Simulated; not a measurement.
# Na2CoO3, PBE with spin-orbit coupling: a self-consistent calculation at fixed positions

Program: an electronic-structure code (development build), plane waves with its own PAW datasets. The cell is a known structure type with other elements put in, at an estimated volume. It was generated, and needn't be a real material.

## Input

Lengths are in Å, energies in eV and positions fractional. Keys for the starting density, mixing and convergence are left out.

```yaml
crystal:
  lattice:
    - [0.0, 3.225378, 0.0]
    - [3.613079, 0.0, 0.0]
    - [1.806539, 1.612689, -5.842813]
  atoms:
    - { symbol: Na, position: [0.355, 0.355, 0.29] }
    - { symbol: Na, position: [0.645, 0.645, 0.71] }
    - { symbol: Co, position: [0.0, 0.0, 0.0], spin: 3, spin_axis: [0.0, 1.0, 0.0] }
    - { symbol: O, position: [0.0, 0.5, 0.0] }
    - { symbol: O, position: [0.16, 0.16, 0.68] }
    - { symbol: O, position: [0.84, 0.84, 0.32] }
kpoints:
  mp_grid: { grid: [6, 5, 3], shift: [0.5, 0.5, 0.5] }
magnetization:
  noncollinear: true
  spin_orbit: true
scf:
  occupations: { method: fermi_dirac, width: 0.0357 }
hamiltonian:
  pseudopotentials: { kind: paw_fr }
  xc: pbe
basis:
  ecutwfc: 420
```

## Result

- Free energy: -9800.6788 eV per cell, -1633.4465 eV per atom (its zero depends on the PAW datasets)
- Energy extrapolated to zero smearing: -9800.6722 eV per cell
- Valence electrons: 53
- k-points at the start of the run: 45
- Spin: spinor wavefunctions
- Total spin moment of the cell: about (0.0, 3.0, 0.0) μB

Electrons near each atom are the smooth valence density's integral over a sphere (radii in Å: Na 1.40, Co 1.39, O 0.95). The spheres may overlap, only waves up to 11 Å⁻¹ are summed, and the values aren't ionic charges. The spin moments are the program's own, under a smooth weight round each atom that overlaps its neighbours', so an atom can show some of a neighbour's spin and they needn't add up to the total.

| Atom | Electrons | Spin moment (x, y, z), μB |
|---|---|---|
| Na 1 | 8.54 | 0.00, 0.03, 0.00 |
| Na 2 | 8.54 | 0.00, 0.03, 0.00 |
| Co 3 | 17.69 | 0.00, 1.78, 0.00 |
| O 4 | 5.72 | 0.00, 0.54, 0.00 |
| O 5 | 5.53 | 0.00, 0.50, 0.00 |
| O 6 | 5.53 | 0.00, 0.50, 0.00 |

Long-wave Fourier components of the smooth valence density, as its integral over the cell times exp(-iG·r), in electrons:

| h k l | d, Å | Re | Im |
|---|---|---|---|
| 0 0 1 | 5.843 | 12.1 | 0.00 |
| 0 1 1 | 3.452 | 4.92 | 0.00 |
| 0 1 0 | 3.452 | 4.92 | 0.00 |
| 1 0 0 | 3.109 | 13.7 | 0.00 |
| 1 0 1 | 3.109 | 13.7 | 0.00 |
| 0 0 2 | 2.921 | -0.62 | 0.00 |
| 0 1 2 | 2.649 | 11.0 | 0.00 |
| 0 1 -1 | 2.649 | 11.0 | 0.00 |
| 1 0 2 | 2.484 | 18.6 | 0.00 |
| 1 0 -1 | 2.484 | 18.6 | 0.00 |
| 1 1 1 | 2.406 | 26.6 | 0.00 |
| 1 -1 0 | 2.406 | 26.6 | 0.00 |
| 1 1 0 | 2.225 | 1.13 | 0.00 |
| 1 1 2 | 2.225 | 1.13 | 0.00 |

This state isn't known to be the ground state.
